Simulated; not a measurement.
# Si4Pb2Zn10, RPBE: a self-consistent calculation at fixed positions

Program: an electronic-structure code (development build), plane waves with its own PAW datasets. The cell is a known structure type with other elements put in, at an estimated volume, with no exact symmetry. It was generated, and needn't be a real material.

## Input

Lengths are in Å, energies in eV and positions fractional. Keys for the starting density, mixing and convergence are left out.

```yaml
crystal:
  lattice:
    - [4.24285177, -0.00996263, -0.05211971]
    - [2.13998645, -8.09117697, -0.04509184]
    - [0.10653685, -0.02088127, -8.39386582]
  atoms:
    - { symbol: Si, position: [0.841251, 0.374474, 0.696768] }
    - { symbol: Si, position: [0.111097, 0.59348, 0.258364] }
    - { symbol: Si, position: [0.994889, 0.000496, 0.98482] }
    - { symbol: Si, position: [0.963545, 0.021557, 0.500608] }
    - { symbol: Pb, position: [0.413401, 0.078405, 0.768999] }
    - { symbol: Pb, position: [0.572398, 0.893745, 0.2509] }
    - { symbol: Zn, position: [0.241572, 0.618144, 0.906424] }
    - { symbol: Zn, position: [0.762734, 0.406186, 0.392276] }
    - { symbol: Zn, position: [0.759423, 0.376362, 0.093928] }
    - { symbol: Zn, position: [0.182457, 0.580545, 0.635562] }
    - { symbol: Zn, position: [0.369763, 0.300344, 0.956279] }
    - { symbol: Zn, position: [0.665636, 0.706239, 0.480517] }
    - { symbol: Zn, position: [0.608195, 0.707029, 0.006119] }
    - { symbol: Zn, position: [0.292688, 0.299033, 0.50411] }
    - { symbol: Zn, position: [0.598555, 0.768894, 0.755147] }
    - { symbol: Zn, position: [0.366354, 0.210042, 0.256033] }
kpoints:
  mp_grid: { grid: [5, 3, 2], shift: [0.5, 0.0, 0.5] }
magnetization:
  spin_polarized: false
scf:
  occupations: { method: fermi_dirac, width: 0.1253 }
  lower_state_search: "off"
hamiltonian:
  pseudopotentials: { kind: paw }
  xc: rpbe
basis:
  ecutwfc: 420
```

## Result

- Free energy: -59633.1880 eV per cell, -3727.0743 eV per atom (its zero depends on the PAW datasets)
- Energy extrapolated to zero smearing: -59633.0476 eV per cell
- Valence electrons: 164
- k-points at the start of the run: 15
- Spin: not polarised

Electrons near each atom are the smooth valence density's integral over a sphere (radii in Å: Si 1.40, Pb 1.40, Zn 1.40). The spheres may overlap, only waves up to 11 Å⁻¹ are summed, and the values aren't ionic charges.

| Atom | Electrons |
|---|---|
| Si 1 | 3.11 |
| Si 2 | 2.99 |
| Si 3 | 2.91 |
| Si 4 | 2.79 |
| Pb 5 | 12.28 |
| Pb 6 | 12.25 |
| Zn 7 | 11.63 |
| Zn 8 | 11.47 |
| Zn 9 | 11.28 |
| Zn 10 | 11.39 |
| Zn 11 | 11.51 |
| Zn 12 | 11.51 |
| Zn 13 | 11.74 |
| Zn 14 | 11.65 |
| Zn 15 | 11.62 |
| Zn 16 | 11.40 |

Long-wave Fourier components of the smooth valence density, as its integral over the cell times exp(-iG·r), in electrons:

| h k l | d, Å | Re | Im |
|---|---|---|---|
| 0 0 1 | 8.392 | 2.29 | 3.03 |
| 0 1 0 | 8.086 | -22.0 | 0.32 |
| 0 1 1 | 5.837 | -14.0 | 0.75 |
| 0 1 -1 | 5.809 | 18.3 | 4.24 |
| 0 0 2 | 4.196 | 7.10 | 9.23 |
| 1 1 0 | 4.108 | -35.9 | -5.79 |
| 1 0 0 | 4.098 | -40.8 | -2.58 |
| 0 2 0 | 4.043 | -28.2 | 0.64 |
| 0 1 2 | 3.732 | -28.2 | -0.83 |
| 1 1 1 | 3.727 | 0.72 | 1.18 |
| 0 1 -2 | 3.717 | -29.2 | -4.05 |
| 1 0 1 | 3.716 | 9.97 | -1.96 |
| 1 1 -1 | 3.653 | 21.8 | 1.28 |
| 1 0 -1 | 3.650 | -29.2 | -2.46 |

This state isn't known to be the ground state.
